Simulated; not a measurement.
# Co2TiSn, PBE: a self-consistent calculation at fixed positions

Program: an electronic-structure code (development build), plane waves with its own PAW datasets. The cell is strained, with displaced atoms. It was generated, and needn't be a real material.

## Input

Lengths are in Å, energies in eV and positions fractional. Keys for the starting density, mixing and convergence are left out.

```yaml
crystal:
  lattice:
    - [-0.011212, 3.080831, 3.257813]
    - [2.96057, 0.033642, 3.212959]
    - [2.985818, 3.061225, 0.008394]
  atoms:
    - { symbol: Co, position: [0.254398, 0.244833, 0.253027] }
    - { symbol: Co, position: [0.741079, 0.749509, 0.758219] }
    - { symbol: Ti, position: [0.496296, 0.488612, 0.518374] }
    - { symbol: Sn, position: [0.973495, 0.999136, 0.982478] }
kpoints:
  mp_grid: { grid: [5, 5, 5], shift: [0.0, 0.0, 0.5] }
magnetization:
  spin_polarized: false
scf:
  occupations: { method: fermi_dirac }
  lower_state_search: "off"
hamiltonian:
  pseudopotentials: { kind: paw }
  xc: pbe
basis:
  ecutwfc: 420
```

## Result

- Free energy: -18777.2489 eV per cell, -4694.3122 eV per atom (its zero depends on the PAW datasets)
- Energy extrapolated to zero smearing: -18777.1668 eV per cell
- Valence electrons: 60
- k-points at the start of the run: 63
- Spin: not polarised

Electrons near each atom are the smooth valence density's integral over a sphere (radii in Å: Co 1.39, Ti 1.40, Sn 1.40). The spheres may overlap, only waves up to 11 Å⁻¹ are summed, and the values aren't ionic charges.

| Atom | Electrons |
|---|---|
| Co 1 | 16.78 |
| Co 2 | 16.78 |
| Ti 3 | 10.97 |
| Sn 4 | 12.56 |

Long-wave Fourier components of the smooth valence density, as the integral over the cell of the density times exp(-iG·r), in electrons:

| h k l | d, Å | Re | Im |
|---|---|---|---|
| 1 0 0 | 3.587 | -0.19 | 1.35 |
| 1 1 1 | 3.571 | 1.01 | 2.78 |
| 0 0 1 | 3.560 | 1.53 | 1.97 |
| 0 1 0 | 3.521 | 1.50 | -0.53 |
| 1 1 0 | 3.231 | -9.97 | 1.40 |
| 1 0 1 | 3.054 | -10.2 | 2.13 |
| 0 1 1 | 2.979 | -9.92 | 1.06 |
| 2 1 1 | 2.238 | 31.8 | 2.83 |
| 1 0 -1 | 2.203 | 31.8 | 2.09 |
| 0 1 -1 | 2.201 | 31.7 | 1.48 |
| 1 2 1 | 2.177 | 31.3 | 2.20 |
| 1 1 2 | 2.137 | 30.6 | 0.67 |
| 1 -1 0 | 2.127 | 30.8 | 0.58 |
| 2 1 0 | 1.938 | 1.42 | 1.17 |

This state isn't known to be the ground state. Spin polarisation was switched off, and a magnetic state may lie much lower.
